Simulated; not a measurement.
# AgCd2Au, r2SCAN: a self-consistent calculation at fixed positions

Program: an electronic-structure code (development build), plane waves with its own PAW datasets. The cell is strained, with displaced atoms. It was generated, and needn't be a real material.

## Input

Lengths are in Å, energies in eV and positions fractional. Keys for the starting density, mixing and convergence are left out.

```yaml
crystal:
  lattice:
    - [-0.074593, 3.233023, 3.270522]
    - [3.190549, -0.026537, 3.222467]
    - [3.195491, 3.18991, -0.03148]
  atoms:
    - { symbol: Ag, position: [0.911218, 0.053501, 0.974104] }
    - { symbol: Cd, position: [0.175962, 0.33421, 0.247358] }
    - { symbol: Cd, position: [0.819449, 0.707806, 0.712772] }
    - { symbol: Au, position: [0.527677, 0.444407, 0.439735] }
kpoints:
  mp_grid: { grid: [5, 5, 5], shift: [0.0, 0.0, 0.5] }
magnetization:
  spin_polarized: false
scf:
  occupations: { method: fermi_dirac, width: 0.0166 }
  lower_state_search: "off"
hamiltonian:
  pseudopotentials: { kind: paw }
  xc: r2scan
basis:
  ecutwfc: 500
```

## Result

- Free energy: -37302.7935 eV per cell, -9325.6984 eV per atom (its zero depends on the PAW datasets)
- Energy extrapolated to zero smearing: -37302.7928 eV per cell
- Valence electrons: 78
- k-points at the start of the run: 63
- Spin: not polarised

Electrons near each atom are the smooth valence density's integral over a sphere (radii in Å: Ag 1.40, Cd 1.40, Au 1.40). The spheres may overlap, only waves up to 11 Å⁻¹ are summed, and the values aren't ionic charges.

| Atom | Electrons |
|---|---|
| Ag 1 | 18.35 |
| Cd 2 | 19.12 |
| Cd 3 | 19.07 |
| Au 4 | 18.14 |

Long-wave Fourier components of the smooth valence density, as its integral over the cell times exp(-iG·r), in electrons:

| h k l | d, Å | Re | Im |
|---|---|---|---|
| 1 0 0 | 3.804 | 12.0 | 10.3 |
| 0 0 1 | 3.736 | -1.86 | -3.17 |
| 0 1 0 | 3.730 | -11.0 | -7.93 |
| 1 1 1 | 3.689 | 3.33 | -1.82 |
| 1 1 0 | 3.261 | -2.70 | 8.48 |
| 0 1 1 | 3.229 | -2.26 | 6.21 |
| 1 0 1 | 3.224 | -4.10 | 7.64 |
| 1 0 -1 | 2.323 | 35.1 | -2.82 |
| 1 -1 0 | 2.307 | 27.9 | 5.47 |
| 2 1 1 | 2.298 | 33.8 | 11.7 |
| 0 1 -1 | 2.288 | 37.2 | -10.2 |
| 1 2 1 | 2.267 | 34.0 | 4.80 |
| 1 1 2 | 2.257 | 34.0 | 14.6 |
| 2 1 0 | 1.983 | -9.85 | 6.69 |

This state isn't known to be the ground state.
